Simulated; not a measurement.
# GdSb, a composed functional: a self-consistent calculation at fixed positions

Program: an electronic-structure code (development build), plane waves with its own PAW datasets. The cell is a known structure type with other elements put in, then strained and with its atoms displaced. It was generated, and needn't be a real material.

## Input

Lengths are in Å, energies in eV and positions fractional. Keys for the starting density, mixing and convergence are left out.

```yaml
crystal:
  lattice:
    - [-0.037541, 3.07416, 3.0654]
    - [3.023485, -0.02068, 3.048538]
    - [3.004774, 3.038587, -0.001968]
  atoms:
    - { symbol: Gd, position: [0.091298, 0.932233, 0.025298] }
    - { symbol: Sb, position: [0.570828, 0.479613, 0.529241] }
kpoints:
  mp_grid: { grid: [5, 5, 5], shift: [0.5, 0.0, 0.0] }
magnetization:
  spin_polarized: false
scf:
  occupations: { method: fermi_dirac }
  lower_state_search: "off"
hamiltonian:
  pseudopotentials: { kind: paw }
  xc:
    exchange: { pbe: { weight: 1.0, kappa: 1.103, mu: 0.1778 } }
    correlation: pbe
basis:
  ecutwfc: 420
```

## Result

- Free energy: -15732.4972 eV per cell, -7866.2486 eV per atom (its zero depends on the PAW datasets)
- Energy extrapolated to zero smearing: -15732.0714 eV per cell
- Valence electrons: 33
- k-points at the start of the run: 63
- Spin: not polarised

Electrons near each atom are the smooth valence density's integral over a sphere (radii in Å: Gd 1.40, Sb 1.40). The spheres may overlap, only waves up to 11 Å⁻¹ are summed, and the values aren't ionic charges.

| Atom | Electrons |
|---|---|
| Gd 1 | 15.88 |
| Sb 2 | 13.32 |

Long-wave Fourier components of the smooth valence density, as the integral over the cell of the density times exp(-iG·r), in electrons:

| h k l | d, Å | Re | Im |
|---|---|---|---|
| 1 0 0 | 3.559 | 0.86 | -2.12 |
| 0 1 0 | 3.533 | 0.80 | 3.64 |
| 0 0 1 | 3.504 | 1.80 | -0.03 |
| 1 1 1 | 3.501 | 2.46 | 1.27 |
| 1 0 1 | 3.066 | 15.3 | -12.5 |
| 1 1 0 | 3.058 | 19.1 | -4.39 |
| 0 1 1 | 3.033 | 19.1 | 2.27 |
| 1 -1 0 | 2.176 | 9.43 | -9.77 |
| 2 1 1 | 2.170 | 8.49 | -10.9 |
| 0 1 -1 | 2.160 | 12.2 | 6.05 |
| 1 0 -1 | 2.160 | 12.9 | -4.62 |
| 1 2 1 | 2.147 | 13.2 | -1.43 |
| 1 1 2 | 2.137 | 11.4 | -7.25 |
| 2 0 1 | 1.860 | -0.99 | -1.04 |

This state isn't known to be the ground state. Spin polarisation was switched off, and a magnetic state may lie much lower.
